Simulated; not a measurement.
# Ta2N7SrTb2, a composed functional: a self-consistent calculation at fixed positions

Program: an electronic-structure code (development build), plane waves with its own PAW datasets. The cell is a known structure type with other elements put in, at an estimated volume. It was generated, and needn't be a real material.

## Input

Lengths are in Å, energies in eV and positions fractional. Keys for the starting density, mixing and convergence are left out.

```yaml
crystal:
  lattice:
    - [0.0, 4.231935, 0.0]
    - [4.231935, 0.0, 0.0]
    - [2.115968, 2.115968, -9.749769]
  atoms:
    - { symbol: Ta, position: [0.38532, 0.38532, 0.22936] }
    - { symbol: Ta, position: [0.61468, 0.61468, 0.77064] }
    - { symbol: "N", position: [0.2817, 0.2817, 0.4366] }
    - { symbol: "N", position: [0.7183, 0.7183, 0.5634] }
    - { symbol: "N", position: [0.6014, 0.1014, 0.7972] }
    - { symbol: "N", position: [0.1014, 0.6014, 0.7972] }
    - { symbol: "N", position: [0.3986, 0.8986, 0.2028] }
    - { symbol: "N", position: [0.8986, 0.3986, 0.2028] }
    - { symbol: Sr, position: [0.0, 0.0, 0.0] }
    - { symbol: "N", position: [0.5, 0.5, 0.0] }
    - { symbol: Tb, position: [0.75, 0.25, 0.5] }
    - { symbol: Tb, position: [0.25, 0.75, 0.5] }
kpoints:
  mp_grid: { grid: [4, 4, 2], shift: [0.0, 0.0, 0.0] }
magnetization:
  spin_polarized: false
scf:
  occupations: { method: fermi_dirac }
  lower_state_search: "off"
hamiltonian:
  pseudopotentials: { kind: paw }
  xc:
    exchange: { pbe: { weight: 1.0, kappa: 0.836, mu: 0.2178 } }
    correlation: lda
basis:
  ecutwfc: 420
```

## Result

- Free energy: -46383.6977 eV per cell, -3865.3081 eV per atom (its zero depends on the PAW datasets)
- Energy extrapolated to zero smearing: -46383.0562 eV per cell
- Valence electrons: 109
- k-points at the start of the run: 14
- Spin: not polarised

Electrons near each atom are the smooth valence density's integral over a sphere (radii in Å: Ta 1.40, N 1.02, Sr 1.40, Tb 1.40). The spheres may overlap, only waves up to 11 Å⁻¹ are summed, and the values aren't ionic charges.

| Atom | Electrons |
|---|---|
| Ta 1 | 11.45 |
| Ta 2 | 11.45 |
| N 3 | 5.21 |
| N 4 | 5.21 |
| N 5 | 4.76 |
| N 6 | 4.76 |
| N 7 | 4.76 |
| N 8 | 4.76 |
| Sr 9 | 8.00 |
| N 10 | 4.64 |
| Tb 11 | 17.39 |
| Tb 12 | 17.39 |

Long-wave Fourier components of the smooth valence density, as its integral over the cell times exp(-iG·r), in electrons:

| h k l | d, Å | Re | Im |
|---|---|---|---|
| 0 0 1 | 9.750 | -21.9 | 0.00 |
| 0 0 2 | 4.875 | 15.0 | 0.00 |
| 0 1 1 | 4.136 | -12.5 | 0.00 |
| 1 0 1 | 4.136 | -12.5 | 0.00 |
| 0 1 0 | 4.136 | -12.5 | 0.00 |
| 1 0 0 | 4.136 | -12.5 | 0.00 |
| 0 1 2 | 3.546 | 14.7 | 0.00 |
| 0 1 -1 | 3.546 | 14.7 | 0.00 |
| 1 0 2 | 3.546 | 14.7 | 0.00 |
| 1 0 -1 | 3.546 | 14.7 | 0.00 |
| 0 0 3 | 3.250 | -35.7 | 0.00 |
| 1 -1 0 | 2.992 | -9.11 | 0.00 |
| 1 1 1 | 2.992 | -9.11 | 0.00 |
| 0 1 3 | 2.868 | 6.23 | 0.00 |

This state isn't known to be the ground state.
